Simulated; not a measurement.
# Nb4N4, PBE: a self-consistent calculation at fixed positions

Program: an electronic-structure code (development build), plane waves with its own PAW datasets. The cell is strained, with displaced atoms. It was generated, and needn't be a real material.

## Input

Lengths are in Å, energies in eV and positions fractional. Keys for the starting density, mixing and convergence are left out.

```yaml
crystal:
  lattice:
    - [-4.465131, -0.007874, 0.072427]
    - [-0.072427, -0.059904, 4.456207]
    - [2.204226, 4.29912, 2.131986]
  atoms:
    - { symbol: Nb, position: [0.715721, 0.262326, 0.50079] }
    - { symbol: Nb, position: [0.232526, 0.778572, 0.484752] }
    - { symbol: Nb, position: [0.975347, 0.499955, 0.980739] }
    - { symbol: Nb, position: [0.518779, 0.967847, 0.030104] }
    - { symbol: "N", position: [0.996044, 0.975433, 0.997214] }
    - { symbol: "N", position: [0.474392, 0.510525, 0.976321] }
    - { symbol: "N", position: [0.734455, 0.779831, 0.495394] }
    - { symbol: "N", position: [0.242677, 0.25626, 0.489343] }
kpoints:
  mp_grid: { grid: [5, 5, 4], shift: [0.0, 0.0, 0.0] }
magnetization:
  spin_polarized: false
scf:
  occupations: { method: fermi_dirac }
  lower_state_search: "off"
hamiltonian:
  pseudopotentials: { kind: paw }
  xc: pbe
basis:
  ecutwfc: 420
```

## Result

- Free energy: -19752.4890 eV per cell, -2469.0611 eV per atom (its zero depends on the PAW datasets)
- Energy extrapolated to zero smearing: -19752.4352 eV per cell
- Valence electrons: 72
- k-points at the start of the run: 51
- Spin: not polarised

Electrons near each atom are the smooth valence density's integral over a sphere (radii in Å: Nb 1.40, N 1.02). The spheres may overlap, only waves up to 11 Å⁻¹ are summed, and the values aren't ionic charges.

| Atom | Electrons |
|---|---|
| Nb 1 | 11.75 |
| Nb 2 | 11.81 |
| Nb 3 | 11.75 |
| Nb 4 | 11.80 |
| N 5 | 5.09 |
| N 6 | 5.04 |
| N 7 | 5.15 |
| N 8 | 5.04 |

Long-wave Fourier components of the smooth valence density, as its integral over the cell times exp(-iG·r), in electrons:

| h k l | d, Å | Re | Im |
|---|---|---|---|
| 0 0 1 | 4.324 | -0.23 | -1.18 |
| 0 1 0 | 4.004 | 1.26 | 2.47 |
| 1 0 -1 | 3.971 | 2.18 | -0.11 |
| 1 0 0 | 3.962 | -1.12 | 1.69 |
| 0 1 1 | 3.916 | -0.71 | -0.53 |
| 1 1 0 | 3.205 | -0.02 | 0.02 |
| 1 -1 -1 | 3.103 | -0.33 | 2.98 |
| 1 1 -1 | 2.602 | -10.6 | -1.86 |
| 1 1 1 | 2.548 | -10.3 | -0.47 |
| 1 -1 0 | 2.541 | -9.78 | -0.93 |
| 1 -1 -2 | 2.501 | -9.91 | -2.18 |
| 0 1 -1 | 2.450 | -1.72 | 3.94 |
| 1 0 -2 | 2.425 | -1.79 | -1.57 |
| 1 0 1 | 2.418 | 0.26 | 2.28 |

This state isn't known to be the ground state.
